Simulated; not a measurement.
# Ti2Si2As2, PBE: a self-consistent calculation at fixed positions

Program: an electronic-structure code (development build), plane waves with its own PAW datasets. The cell is a known structure type with other elements put in, then strained and with its atoms displaced. It was generated, and needn't be a real material.

## Input

Lengths are in Å, energies in eV and positions fractional. Keys for the starting density, mixing and convergence are left out.

```yaml
crystal:
  lattice:
    - [3.436746, -0.030104, 0.040717]
    - [-0.030104, 3.526651, -0.034142]
    - [0.090335, -0.075748, 7.510172]
  atoms:
    - { symbol: Ti, position: [0.217787, 0.289187, 0.264438] }
    - { symbol: Ti, position: [0.740248, 0.706782, 0.735797] }
    - { symbol: Si, position: [0.833924, 0.196962, 0.966114] }
    - { symbol: Si, position: [0.166779, 0.734392, 0.99346] }
    - { symbol: As, position: [0.300443, 0.258815, 0.587178] }
    - { symbol: As, position: [0.75204, 0.757846, 0.408069] }
kpoints:
  mp_grid: { grid: [5, 5, 3], shift: [0.5, 0.5, 0.0] }
magnetization:
  spin_polarized: false
scf:
  occupations: { method: fermi_dirac }
  lower_state_search: "off"
hamiltonian:
  pseudopotentials: { kind: paw }
  xc: pbe
basis:
  ecutwfc: 420
```

## Result

- Free energy: -15984.2876 eV per cell, -2664.0479 eV per atom (its zero depends on the PAW datasets)
- Energy extrapolated to zero smearing: -15984.2356 eV per cell
- Valence electrons: 62
- k-points at the start of the run: 38
- Spin: not polarised

Electrons near each atom are the smooth valence density's integral over a sphere (radii in Å: Ti 1.40, Si 1.40, As 1.40). The spheres may overlap, only waves up to 11 Å⁻¹ are summed, and the values aren't ionic charges.

| Atom | Electrons |
|---|---|
| Ti 1 | 11.11 |
| Ti 2 | 11.37 |
| Si 3 | 4.00 |
| Si 4 | 4.01 |
| As 5 | 14.35 |
| As 6 | 14.34 |

Long-wave Fourier components of the smooth valence density, as its integral over the cell times exp(-iG·r), in electrons:

| h k l | d, Å | Re | Im |
|---|---|---|---|
| 0 0 1 | 7.508 | -19.0 | 0.49 |
| 0 0 2 | 3.754 | -3.62 | 1.24 |
| 0 1 0 | 3.526 | -3.93 | 0.10 |
| 1 0 0 | 3.436 | -0.50 | 0.74 |
| 0 1 -1 | 3.216 | 4.22 | 0.99 |
| 0 1 1 | 3.168 | -2.68 | -0.39 |
| 1 0 1 | 3.152 | -0.49 | -3.88 |
| 1 0 -1 | 3.096 | 8.10 | 3.28 |
| 0 1 -2 | 2.595 | 17.2 | -1.37 |
| 1 0 2 | 2.565 | -15.1 | 2.62 |
| 0 1 2 | 2.545 | -10.4 | 0.59 |
| 1 0 -2 | 2.505 | 12.0 | -3.51 |
| 0 0 3 | 2.502 | 6.32 | 0.47 |
| 1 -1 0 | 2.482 | 28.0 | -0.38 |

This state isn't known to be the ground state.
